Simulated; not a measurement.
# Pt, CAM-B3LYP: a self-consistent calculation at fixed positions

Program: an electronic-structure code (development build), plane waves with its own PAW datasets. The system is an isolated atom, molecule or cluster in a periodic box.

## Input

Lengths are in Å, energies in eV and positions fractional. Keys for the starting density, mixing and convergence are left out.

```yaml
crystal:
  lattice:
    - [10.783263, 0.0, 0.0]
    - [0.0, 11.284911, 0.0]
    - [0.0, 0.0, 10.738054]
  atoms:
    - { symbol: Pt, position: [0.5, 0.5, 0.5], spin: 2.0 }
kpoints:
  mp_grid: { grid: [1, 1, 1], shift: [0, 0, 0] }
magnetization:
  spin_polarized: true
scf:
  occupations: { method: fermi_dirac }
hamiltonian:
  pseudopotentials: { kind: paw }
  xc: cam_b3lyp
basis:
  ecutwfc: 420
```

## Result

- Free energy: -12549.1595 eV per cell, -12549.1595 eV per atom (its zero depends on the PAW datasets)
- Energy extrapolated to zero smearing: -12549.1595 eV per cell
- Valence electrons: 18
- k-points at the start of the run: 1
- Spin: collinear
- Total spin moment of the cell: about 2.0 μB

Electrons near each atom are the smooth valence density's integral over a sphere (radii in Å: Pt 1.40). The spheres may overlap, only waves up to 11 Å⁻¹ are summed, and the values aren't ionic charges. The spin moments are the program's own, from other spheres that don't overlap.

| Atom | Electrons | Spin moment, μB |
|---|---|---|
| Pt 1 | 16.47 | 2.00 |

Long-wave Fourier components of the smooth valence density, as its integral over the cell times exp(-iG·r), in electrons:

| h k l | d, Å | Re | Im |
|---|---|---|---|
| 0 1 0 | 11.285 | -17.3 | 0.00 |
| 1 0 0 | 10.783 | -17.2 | 0.00 |
| 0 0 1 | 10.738 | -17.2 | 0.00 |
| 1 1 0 | 7.796 | 16.6 | 0.00 |
| 1 -1 0 | 7.796 | 16.6 | 0.00 |
| 0 1 1 | 7.779 | 16.6 | 0.00 |
| 0 1 -1 | 7.779 | 16.6 | 0.00 |
| 1 0 1 | 7.609 | 16.5 | 0.00 |
| 1 0 -1 | 7.609 | 16.5 | 0.00 |
| 1 1 1 | 6.309 | -15.9 | 0.00 |
| 1 1 -1 | 6.309 | -15.9 | 0.00 |
| 1 -1 1 | 6.309 | -15.9 | 0.00 |
| 1 -1 -1 | 6.309 | -15.9 | 0.00 |
| 0 2 0 | 5.643 | 15.4 | 0.00 |

This state isn't known to be the ground state.
